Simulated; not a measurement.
# SrB2P6, r2SCAN: a self-consistent calculation at fixed positions

Program: an electronic-structure code (development build), plane waves with its own PAW datasets. The cell is a known structure type with other elements put in, at an estimated volume. It was generated, and needn't be a real material.

## Input

Lengths are in Å, energies in eV and positions fractional. Keys for the starting density, mixing and convergence are left out.

```yaml
crystal:
  lattice:
    - [2.837814, 4.915238, 0.0]
    - [-2.837814, 4.915238, 0.0]
    - [0.0, 0.0, 5.470139]
  atoms:
    - { symbol: Sr, position: [0.0, 0.0, 0.0] }
    - { symbol: B, position: [0.33333, 0.33334, 0.5] }
    - { symbol: B, position: [0.66667, 0.66666, 0.5] }
    - { symbol: P, position: [0.6278, 0.3722, 0.2764] }
    - { symbol: P, position: [0.0, 0.6278, 0.2764] }
    - { symbol: P, position: [0.3722, 0.0, 0.2764] }
    - { symbol: P, position: [0.0, 0.3722, 0.7236] }
    - { symbol: P, position: [0.3722, 0.6278, 0.7236] }
    - { symbol: P, position: [0.6278, 0.0, 0.7236] }
kpoints:
  mp_grid: { grid: [4, 4, 4], shift: [0.0, 0.0, 0.5] }
magnetization:
  spin_polarized: false
scf:
  occupations: { method: fermi_dirac }
  lower_state_search: "off"
hamiltonian:
  pseudopotentials: { kind: paw }
  xc: r2scan
basis:
  ecutwfc: 500
```

## Result

- Free energy: -8415.2789 eV per cell, -935.0310 eV per atom (its zero depends on the PAW datasets)
- Energy extrapolated to zero smearing: -8415.1906 eV per cell
- Valence electrons: 46
- k-points at the start of the run: 10
- Spin: not polarised

Electrons near each atom are the smooth valence density's integral over a sphere (radii in Å: Sr 1.40, B 1.15, P 1.39). The spheres may overlap, only waves up to 11 Å⁻¹ are summed, and the values aren't ionic charges.

| Atom | Electrons |
|---|---|
| Sr 1 | 8.57 |
| B 2 | 2.91 |
| B 3 | 2.91 |
| P 4 | 4.37 |
| P 5 | 4.37 |
| P 6 | 4.37 |
| P 7 | 4.37 |
| P 8 | 4.37 |
| P 9 | 4.37 |

Long-wave Fourier components of the smooth valence density, as its integral over the cell times exp(-iG·r), in electrons:

| h k l | d, Å | Re | Im |
|---|---|---|---|
| 0 0 1 | 5.470 | -0.63 | 0.00 |
| 0 1 0 | 4.915 | 2.43 | 0.00 |
| 1 0 0 | 4.915 | 2.43 | 0.00 |
| 1 1 0 | 4.915 | 2.43 | 0.00 |
| 0 1 1 | 3.656 | 7.74 | 0.00 |
| 0 1 -1 | 3.656 | 7.74 | 0.00 |
| 1 0 1 | 3.656 | 7.74 | 0.00 |
| 1 0 -1 | 3.656 | 7.74 | 0.00 |
| 1 1 1 | 3.656 | 7.74 | 0.00 |
| 1 1 -1 | 3.656 | 7.74 | 0.00 |
| 1 -1 0 | 2.838 | 2.52 | 0.00 |
| 1 2 0 | 2.838 | 2.52 | 0.00 |
| 2 1 0 | 2.838 | 2.52 | 0.00 |
| 0 0 2 | 2.735 | -1.25 | 0.00 |

This state isn't known to be the ground state.
